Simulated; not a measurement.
# CaC2O6, HSE06: a self-consistent calculation at fixed positions

Program: an electronic-structure code (development build), plane waves with its own PAW datasets. The cell is a crystal's, with a point defect. It was generated, and needn't be a real material.

## Input

Lengths are in Å, energies in eV and positions fractional. Keys for the starting density, mixing and convergence are left out.

```yaml
crystal:
  lattice:
    - [4.808945, -0.00169, 0.001668]
    - [-2.405936, 4.1809, -0.009219]
    - [-2.403062, 1.383175, 5.497439]
  atoms:
    - { symbol: Ca, position: [0.000363, 0.997065, 0.001359] }
    - { symbol: C, position: [0.250362, 0.751933, 0.749394] }
    - { symbol: C, position: [0.752224, 0.24946, 0.252844] }
    - { symbol: O, position: [0.508553, 0.743954, 0.751671] }
    - { symbol: O, position: [0.245083, 0.99762, 0.749421] }
    - { symbol: O, position: [0.990633, 0.489578, 0.74797] }
    - { symbol: O, position: [0.49468, 0.254801, 0.249997] }
    - { symbol: O, position: [0.753669, 0.990537, 0.249297] }
    - { symbol: O, position: [0.00358, 0.507769, 0.247936] }
kpoints:
  mp_grid: { grid: [3, 3, 2], shift: [0, 0, 0] }
magnetization:
  spin_polarized: false
scf:
  occupations: { method: fermi_dirac, width: 0.0169 }
hamiltonian:
  pseudopotentials: { kind: paw }
  xc: hse06
basis:
  ecutwfc: 420
```

## Result

The hybrid ran on the mesh above. Its free energy and density were then corrected to a 5×5×3 mesh, by adding the change that a PBE run showed between the two meshes.

- Free energy: -5718.8751 eV per cell, -635.4306 eV per atom (its zero depends on the PAW datasets)
- Valence electrons: 54
- k-points at the start of the run: 10
- Spin: not polarised

Electrons near each atom are the smooth valence density's integral over a sphere (radii in Å: Ca 1.40, C 1.06, O 0.95). The spheres may overlap, only waves up to 11 Å⁻¹ are summed, and the values aren't ionic charges.

| Atom | Electrons |
|---|---|
| Ca 1 | 8.65 |
| C 2 | 6.59 |
| C 3 | 6.48 |
| O 4 | 5.93 |
| O 5 | 6.04 |
| O 6 | 5.92 |
| O 7 | 5.95 |
| O 8 | 5.93 |
| O 9 | 5.98 |

Long-wave Fourier components of the smooth valence density, as its integral over the cell times exp(-iG·r), in electrons:

| h k l | d, Å | Re | Im |
|---|---|---|---|
| 0 0 1 | 5.501 | 7.84 | -0.08 |
| 0 1 0 | 4.056 | 6.53 | 0.43 |
| 1 -1 -1 | 4.040 | 6.95 | 0.21 |
| 1 0 0 | 4.039 | 7.11 | 0.28 |
| 1 -1 0 | 3.725 | -6.87 | -0.25 |
| 0 1 1 | 3.723 | -7.34 | 0.16 |
| 1 0 -1 | 3.722 | -7.35 | 0.06 |
| 0 1 -1 | 2.942 | 17.5 | 0.21 |
| 1 0 1 | 2.930 | 17.4 | -0.06 |
| 1 -1 -2 | 2.929 | 17.1 | -0.09 |
| 0 0 2 | 2.751 | -23.5 | -0.23 |
| 1 -1 1 | 2.591 | 4.85 | -0.22 |
| 1 0 -2 | 2.589 | 4.68 | 0.16 |
| 0 1 2 | 2.585 | 5.04 | -0.08 |

This state isn't known to be the ground state.
